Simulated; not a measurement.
# HSiGaCa, r2SCAN: a self-consistent calculation at fixed positions

Program: an electronic-structure code (development build), plane waves with its own PAW datasets. The cell is a known structure type with other elements put in, then strained and with its atoms displaced. It was generated, and needn't be a real material.

## Input

Lengths are in Å, energies in eV and positions fractional. Keys for the starting density, mixing and convergence are left out.

```yaml
crystal:
  lattice:
    - [2.06551, 3.558399, 0.015195]
    - [-2.038848, 3.543006, 0.020968]
    - [-0.00654, 0.023653, 4.612496]
  atoms:
    - { symbol: H, position: [0.674451, 0.668635, 0.950133] }
    - { symbol: Si, position: [0.3221, 0.339774, 0.45194] }
    - { symbol: Ga, position: [0.663467, 0.670011, 0.629862] }
    - { symbol: Ca, position: [0.007041, 0.998156, 0.998063] }
kpoints:
  mp_grid: { grid: [5, 5, 4], shift: [0.5, 0.5, 0.5] }
magnetization:
  spin_polarized: false
scf:
  occupations: { method: fermi_dirac }
  lower_state_search: "off"
hamiltonian:
  pseudopotentials: { kind: paw }
  xc: r2scan
basis:
  ecutwfc: 500
```

## Result

- Free energy: -6268.3659 eV per cell, -1567.0915 eV per atom (its zero depends on the PAW datasets)
- Energy extrapolated to zero smearing: -6268.3658 eV per cell
- Valence electrons: 28
- k-points at the start of the run: 50
- Spin: not polarised

Electrons near each atom are the smooth valence density's integral over a sphere (radii in Å: H 0.66, Si 1.40, Ga 1.40, Ca 1.40). The spheres may overlap, only waves up to 11 Å⁻¹ are summed, and the values aren't ionic charges.

| Atom | Electrons |
|---|---|
| H 1 | 0.76 |
| Si 2 | 3.31 |
| Ga 3 | 12.51 |
| Ca 4 | 8.44 |

Long-wave Fourier components of the smooth valence density, as its integral over the cell times exp(-iG·r), in electrons:

| h k l | d, Å | Re | Im |
|---|---|---|---|
| 0 0 1 | 4.612 | -1.55 | 7.60 |
| 1 0 0 | 3.565 | 0.08 | 7.36 |
| 1 1 0 | 3.550 | 0.03 | -7.99 |
| 0 1 0 | 3.542 | 0.24 | 8.00 |
| 1 1 1 | 2.828 | 14.4 | 0.70 |
| 1 0 1 | 2.824 | 2.54 | -7.28 |
| 0 1 1 | 2.820 | 2.27 | -6.91 |
| 1 0 -1 | 2.817 | 14.4 | -0.87 |
| 1 1 -1 | 2.800 | 2.37 | 6.89 |
| 0 1 -1 | 2.799 | 14.3 | -1.01 |
| 0 0 2 | 2.306 | 4.53 | -7.15 |
| 2 1 0 | 2.057 | 11.3 | -0.20 |
| 1 -1 0 | 2.052 | 11.3 | 0.07 |
| 1 2 0 | 2.044 | 11.2 | -0.27 |

This state isn't known to be the ground state.
